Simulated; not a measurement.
# TlS2F6Bi, PBE: a self-consistent calculation at fixed positions

Program: an electronic-structure code (development build), plane waves with its own PAW datasets. The cell is a known structure type with other elements put in, then strained and with its atoms displaced. It was generated, and needn't be a real material.

## Input

Lengths are in Å, energies in eV and positions fractional. Keys for the starting density, mixing and convergence are left out.

```yaml
crystal:
  lattice:
    - [-0.00516, 4.489432, 4.414273]
    - [4.541953, 0.028685, 4.380428]
    - [4.527744, 4.441378, 0.042894]
  atoms:
    - { symbol: Tl, position: [0.471726, 0.551501, 0.468558] }
    - { symbol: S, position: [0.263926, 0.241223, 0.219486] }
    - { symbol: S, position: [0.790261, 0.744995, 0.72056] }
    - { symbol: F, position: [0.772416, 0.237731, 0.245427] }
    - { symbol: F, position: [0.213257, 0.790729, 0.247821] }
    - { symbol: F, position: [0.190295, 0.789584, 0.750091] }
    - { symbol: F, position: [0.757962, 0.236723, 0.769623] }
    - { symbol: F, position: [0.211033, 0.214186, 0.786704] }
    - { symbol: F, position: [0.757332, 0.760132, 0.245733] }
    - { symbol: Bi, position: [0.043639, 0.991184, 0.960161] }
kpoints:
  mp_grid: { grid: [4, 4, 4], shift: [0.5, 0.0, 0.0] }
magnetization:
  spin_polarized: false
scf:
  occupations: { method: fermi_dirac, width: 0.0635 }
  lower_state_search: "off"
hamiltonian:
  pseudopotentials: { kind: paw }
  xc: pbe
basis:
  ecutwfc: 420
```

## Result

- Free energy: -30483.5157 eV per cell, -3048.3516 eV per atom (its zero depends on the PAW datasets)
- Energy extrapolated to zero smearing: -30483.3670 eV per cell
- Valence electrons: 82
- k-points at the start of the run: 32
- Spin: not polarised

Electrons near each atom are the smooth valence density's integral over a sphere (radii in Å: Tl 1.40, S 1.32, F 0.96, Bi 1.40). The spheres may overlap, only waves up to 11 Å⁻¹ are summed, and the values aren't ionic charges.

| Atom | Electrons |
|---|---|
| Tl 1 | 11.08 |
| S 2 | 4.76 |
| S 3 | 4.75 |
| F 4 | 6.59 |
| F 5 | 6.72 |
| F 6 | 6.77 |
| F 7 | 6.64 |
| F 8 | 6.91 |
| F 9 | 6.65 |
| Bi 10 | 13.65 |

Long-wave Fourier components of the smooth valence density, as its integral over the cell times exp(-iG·r), in electrons:

| h k l | d, Å | Re | Im |
|---|---|---|---|
| 1 0 0 | 5.176 | 8.80 | -4.07 |
| 1 1 1 | 5.169 | 2.04 | -0.07 |
| 0 1 0 | 5.122 | 8.08 | 3.52 |
| 0 0 1 | 5.101 | 3.96 | 0.55 |
| 0 1 1 | 4.537 | 24.1 | -1.02 |
| 1 0 1 | 4.450 | 23.4 | 4.11 |
| 1 1 0 | 4.375 | 24.5 | -4.22 |
| 1 -1 0 | 3.184 | 10.1 | -4.06 |
| 1 1 2 | 3.170 | 9.04 | 5.62 |
| 1 2 1 | 3.153 | 9.69 | -3.37 |
| 2 1 1 | 3.148 | 9.15 | -1.46 |
| 1 0 -1 | 3.146 | 9.09 | -7.70 |
| 0 1 -1 | 3.093 | 8.85 | -8.46 |
| 1 -1 -1 | 2.728 | -0.72 | -5.62 |

This state isn't known to be the ground state.
